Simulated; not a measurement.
# Zn2Sc2, LDA with spin-orbit coupling: a self-consistent calculation at fixed positions

Program: an electronic-structure code (development build), plane waves with its own PAW datasets. The cell is a known structure type with other elements put in, at an estimated volume, with no exact symmetry. It was generated, and needn't be a real material.

## Input

Lengths are in Å, energies in eV and positions fractional. Keys for the starting density, mixing and convergence are left out.

```yaml
crystal:
  lattice:
    - [-0.00713467, 3.38302225, 3.50035381]
    - [3.34858387, 0.04124906, 3.4519711]
    - [3.39924461, 3.38529925, -0.00941167]
  atoms:
    - { symbol: Zn, position: [0.483366, 0.528023, 0.49003] }
    - { symbol: Zn, position: [0.793736, 0.739115, 0.778251] }
    - { symbol: Sc, position: [0.998412, 0.057759, 0.976078] }
    - { symbol: Sc, position: [0.220174, 0.263466, 0.278591] }
kpoints:
  mp_grid: { grid: [5, 5, 5], shift: [0.5, 0.0, 0.5] }
magnetization:
  noncollinear: true
  spin_orbit: true
scf:
  occupations: { method: cold, width: 0.0226 }
hamiltonian:
  pseudopotentials: { kind: paw_fr }
  xc: lda
basis:
  ecutwfc: 420
```

## Result

- Free energy: -10670.3462 eV per cell, -2667.5866 eV per atom (its zero depends on the PAW datasets)
- Energy extrapolated to zero smearing: -10670.3462 eV per cell
- Valence electrons: 46
- k-points at the start of the run: 63
- Spin: spinor wavefunctions, with every site's spin moment under 0.01 μB

Electrons near each atom are the smooth valence density's integral over a sphere (radii in Å: Zn 1.40, Sc 1.40). The spheres may overlap, only waves up to 11 Å⁻¹ are summed, and the values aren't ionic charges.

| Atom | Electrons |
|---|---|
| Zn 1 | 11.23 |
| Zn 2 | 11.26 |
| Sc 3 | 9.60 |
| Sc 4 | 9.58 |

Long-wave Fourier components of the smooth valence density, as its integral over the cell times exp(-iG·r), in electrons:

| h k l | d, Å | Re | Im |
|---|---|---|---|
| 0 0 1 | 3.957 | -1.71 | 2.51 |
| 1 0 0 | 3.952 | 2.20 | 0.80 |
| 1 1 1 | 3.943 | -5.14 | -2.73 |
| 0 1 0 | 3.879 | -3.63 | 0.91 |
| 1 1 0 | 3.480 | -0.23 | -1.99 |
| 0 1 1 | 3.377 | 0.08 | 0.31 |
| 1 0 1 | 3.363 | 0.70 | 6.49 |
| 1 0 -1 | 2.444 | 24.7 | 0.72 |
| 2 1 1 | 2.433 | 23.4 | -4.23 |
| 0 1 -1 | 2.405 | 23.6 | -1.95 |
| 1 2 1 | 2.403 | 23.4 | -7.12 |
| 1 1 2 | 2.399 | 23.4 | -5.03 |
| 1 -1 0 | 2.368 | 23.3 | 2.77 |
| 2 1 0 | 2.100 | -6.73 | -3.31 |

This state isn't known to be the ground state.
